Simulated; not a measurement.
# S15SeHg4In8, a composed functional: a self-consistent calculation at fixed positions

Program: an electronic-structure code (development build), plane waves with its own PAW datasets. The cell is a crystal's, with a point defect. It was generated, and needn't be a real material.

## Input

Lengths are in Å, energies in eV and positions fractional. Keys for the starting density, mixing and convergence are left out.

```yaml
crystal:
  lattice:
    - [-2.701077, 2.702339, 5.94678]
    - [8.268834, 2.844533, 5.958215]
    - [2.843271, 8.41799, -6.029224]
  atoms:
    - { symbol: S, position: [0.109998, 0.202118, 0.047865] }
    - { symbol: S, position: [0.614669, 0.703924, 0.049387] }
    - { symbol: S, position: [0.619207, 0.198215, 0.546401] }
    - { symbol: S, position: [0.117494, 0.702733, 0.54306] }
    - { symbol: S, position: [0.114216, 0.051533, 0.431561] }
    - { symbol: S, position: [0.612485, 0.542825, 0.43188] }
    - { symbol: S, position: [0.618914, 0.048684, 0.936221] }
    - { symbol: S, position: [0.11344, 0.546019, 0.933817] }
    - { symbol: S, position: [0.644017, 0.43137, 0.812684] }
    - { symbol: S, position: [0.161373, 0.932431, 0.816835] }
    - { symbol: Se, position: [0.150856, 0.434691, 0.317244] }
    - { symbol: S, position: [0.66638, 0.925188, 0.321759] }
    - { symbol: S, position: [0.116836, 0.306931, 0.707739] }
    - { symbol: S, position: [0.618577, 0.815728, 0.695662] }
    - { symbol: S, position: [0.616641, 0.318829, 0.204005] }
    - { symbol: S, position: [0.109743, 0.814037, 0.202386] }
    - { symbol: Hg, position: [0.002632, 0.997954, 0.997773] }
    - { symbol: Hg, position: [0.505328, 0.4983, 0.003572] }
    - { symbol: Hg, position: [0.502508, 0.000976, 0.498159] }
    - { symbol: Hg, position: [0.004555, 0.503996, 0.498575] }
    - { symbol: In, position: [0.006256, 0.128203, 0.627232] }
    - { symbol: In, position: [0.499377, 0.628233, 0.623734] }
    - { symbol: In, position: [0.502475, 0.122794, 0.125702] }
    - { symbol: In, position: [0.985814, 0.627104, 0.123646] }
    - { symbol: In, position: [0.000866, 0.250609, 0.246678] }
    - { symbol: In, position: [0.504686, 0.75078, 0.252773] }
    - { symbol: In, position: [0.50356, 0.252488, 0.751189] }
    - { symbol: In, position: [0.99241, 0.749914, 0.748397] }
kpoints:
  mp_grid: { grid: [3, 2, 2], shift: [0.0, 0.0, 0.5] }
magnetization:
  spin_polarized: false
scf:
  occupations: { method: fermi_dirac }
  lower_state_search: "off"
hamiltonian:
  pseudopotentials: { kind: paw }
  xc: { exchange: rpbe, correlation: pbe }
total_charge: 1
basis:
  ecutwfc: 420
```

## Result

- Free energy: -119238.2195 eV per cell, -4258.5078 eV per atom (its zero depends on the PAW datasets)
- Energy extrapolated to zero smearing: -119238.0894 eV per cell
- Valence electrons: 289
- k-points at the start of the run: 6
- Spin: not polarised

Electrons near each atom are the smooth valence density's integral over a sphere (radii in Å: S 1.32, Se 1.40, Hg 1.40, In 1.40). The spheres may overlap, only waves up to 11 Å⁻¹ are summed, and the values aren't ionic charges.

| Atom | Electrons |
|---|---|
| S 1 | 5.28 |
| S 2 | 5.32 |
| S 3 | 5.28 |
| S 4 | 5.29 |
| S 5 | 5.29 |
| S 6 | 5.25 |
| S 7 | 5.29 |
| S 8 | 5.26 |
| S 9 | 5.31 |
| S 10 | 5.25 |
| Se 11 | 15.11 |
| S 12 | 5.27 |
| S 13 | 5.30 |
| S 14 | 5.36 |
| S 15 | 5.29 |
| S 16 | 5.27 |
| Hg 17 | 18.61 |
| Hg 18 | 18.60 |
| Hg 19 | 18.63 |
| Hg 20 | 18.63 |
| In 21 | 11.50 |
| In 22 | 11.46 |
| In 23 | 11.40 |
| In 24 | 11.53 |
| In 25 | 11.49 |
| In 26 | 11.40 |
| In 27 | 11.42 |
| In 28 | 11.40 |

Long-wave Fourier components of the smooth valence density, as its integral over the cell times exp(-iG·r), in electrons:

| h k l | d, Å | Re | Im |
|---|---|---|---|
| 0 0 1 | 10.135 | -4.30 | -9.76 |
| 0 1 0 | 9.975 | -8.80 | -3.37 |
| 0 1 1 | 7.910 | 0.94 | 9.34 |
| 0 1 -1 | 6.511 | 6.26 | -8.29 |
| 1 0 0 | 6.442 | 5.90 | -5.53 |
| 1 0 -1 | 6.435 | 4.27 | 9.29 |
| 1 1 0 | 6.428 | -9.39 | 4.71 |
| 1 1 -1 | 5.970 | 58.2 | -11.8 |
| 0 0 2 | 5.067 | 19.4 | -27.0 |
| 1 1 1 | 5.011 | 33.1 | 38.4 |
| 0 2 0 | 4.987 | 30.0 | -27.4 |
| 1 -1 -1 | 4.979 | 18.3 | -41.4 |
| 0 1 2 | 4.915 | 8.80 | -1.95 |
| 0 2 1 | 4.860 | 4.41 | -7.84 |

This state isn't known to be the ground state.
